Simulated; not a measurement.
# Y4Pd8Si8, r2SCAN: a self-consistent calculation at fixed positions

Program: an electronic-structure code (development build), plane waves with its own PAW datasets. The cell is disordered. It was generated, and needn't be a real material.

## Input

Lengths are in Å, energies in eV and positions fractional. Keys for the starting density, mixing and convergence are left out.

```yaml
crystal:
  lattice:
    - [7.354093, -0.399485, 1.120621]
    - [-1.623272, 6.63722, 0.559027]
    - [-0.356707, 0.316078, 7.144228]
  atoms:
    - { symbol: "Y", position: [0.211098, 0.603094, 0.887403] }
    - { symbol: "Y", position: [0.579479, 0.525477, 0.693314] }
    - { symbol: "Y", position: [0.140518, 0.93848, 0.510316] }
    - { symbol: "Y", position: [0.317066, 0.995925, 0.078655] }
    - { symbol: Pd, position: [0.849593, 0.140509, 0.499068] }
    - { symbol: Pd, position: [0.261507, 0.371859, 0.233073] }
    - { symbol: Pd, position: [0.515594, 0.89624, 0.522937] }
    - { symbol: Pd, position: [0.633898, 0.82393, 0.195646] }
    - { symbol: Pd, position: [0.994776, 0.160221, 0.092663] }
    - { symbol: Pd, position: [0.255758, 0.57334, 0.496724] }
    - { symbol: Pd, position: [0.673227, 0.210867, 0.169208] }
    - { symbol: Pd, position: [0.908132, 0.854123, 0.91804] }
    - { symbol: Si, position: [0.261211, 0.201901, 0.750679] }
    - { symbol: Si, position: [0.6159, 0.132776, 0.788113] }
    - { symbol: Si, position: [0.984943, 0.2762, 0.762608] }
    - { symbol: Si, position: [0.948904, 0.514975, 0.203834] }
    - { symbol: Si, position: [0.837887, 0.488485, 0.918858] }
    - { symbol: Si, position: [0.521863, 0.247125, 0.464058] }
    - { symbol: Si, position: [0.924482, 0.546511, 0.513559] }
    - { symbol: Si, position: [0.573023, 0.509114, 0.073466] }
kpoints:
  mp_grid: { grid: [3, 3, 3], shift: [0.0, 0.0, 0.0] }
magnetization:
  spin_polarized: false
scf:
  occupations: { method: tetrahedron }
  lower_state_search: "off"
hamiltonian:
  pseudopotentials: { kind: paw }
  xc: r2scan
basis:
  ecutwfc: 500
```

## Result

- Free energy: -76438.6502 eV per cell, -3821.9325 eV per atom (its zero depends on the PAW datasets)
- Valence electrons: 220
- k-points at the start of the run: 14
- Spin: not polarised

Electrons near each atom are the smooth valence density's integral over a sphere (radii in Å: Y 1.40, Pd 1.40, Si 1.40). The spheres may overlap, only waves up to 11 Å⁻¹ are summed, and the values aren't ionic charges.

| Atom | Electrons |
|---|---|
| Y 1 | 9.13 |
| Y 2 | 9.28 |
| Y 3 | 9.02 |
| Y 4 | 9.00 |
| Pd 5 | 17.47 |
| Pd 6 | 17.55 |
| Pd 7 | 17.61 |
| Pd 8 | 17.39 |
| Pd 9 | 17.62 |
| Pd 10 | 17.56 |
| Pd 11 | 17.80 |
| Pd 12 | 17.38 |
| Si 13 | 3.65 |
| Si 14 | 3.35 |
| Si 15 | 3.92 |
| Si 16 | 3.60 |
| Si 17 | 4.17 |
| Si 18 | 3.62 |
| Si 19 | 3.65 |
| Si 20 | 3.82 |

Long-wave Fourier components of the smooth valence density, as its integral over the cell times exp(-iG·r), in electrons:

| h k l | d, Å | Re | Im |
|---|---|---|---|
| 1 0 0 | 7.093 | 1.35 | 4.53 |
| 0 0 1 | 7.021 | -1.88 | -28.3 |
| 0 1 0 | 6.498 | 18.9 | -8.83 |
| 1 -1 0 | 5.686 | -1.11 | 48.7 |
| 1 0 1 | 5.388 | 22.1 | 22.4 |
| 0 1 1 | 5.234 | -18.5 | -15.0 |
| 1 0 -1 | 4.669 | 16.6 | 2.62 |
| 1 -1 -1 | 4.495 | 2.03 | -22.1 |
| 0 1 -1 | 4.410 | 27.5 | 0.96 |
| 1 -1 1 | 4.345 | 46.3 | -18.5 |
| 1 1 0 | 4.219 | 11.9 | 14.8 |
| 1 1 1 | 3.975 | -7.26 | 15.4 |
| 2 -1 0 | 3.582 | 21.1 | -2.87 |
| 2 0 0 | 3.546 | -10.9 | -7.03 |

This state isn't known to be the ground state.
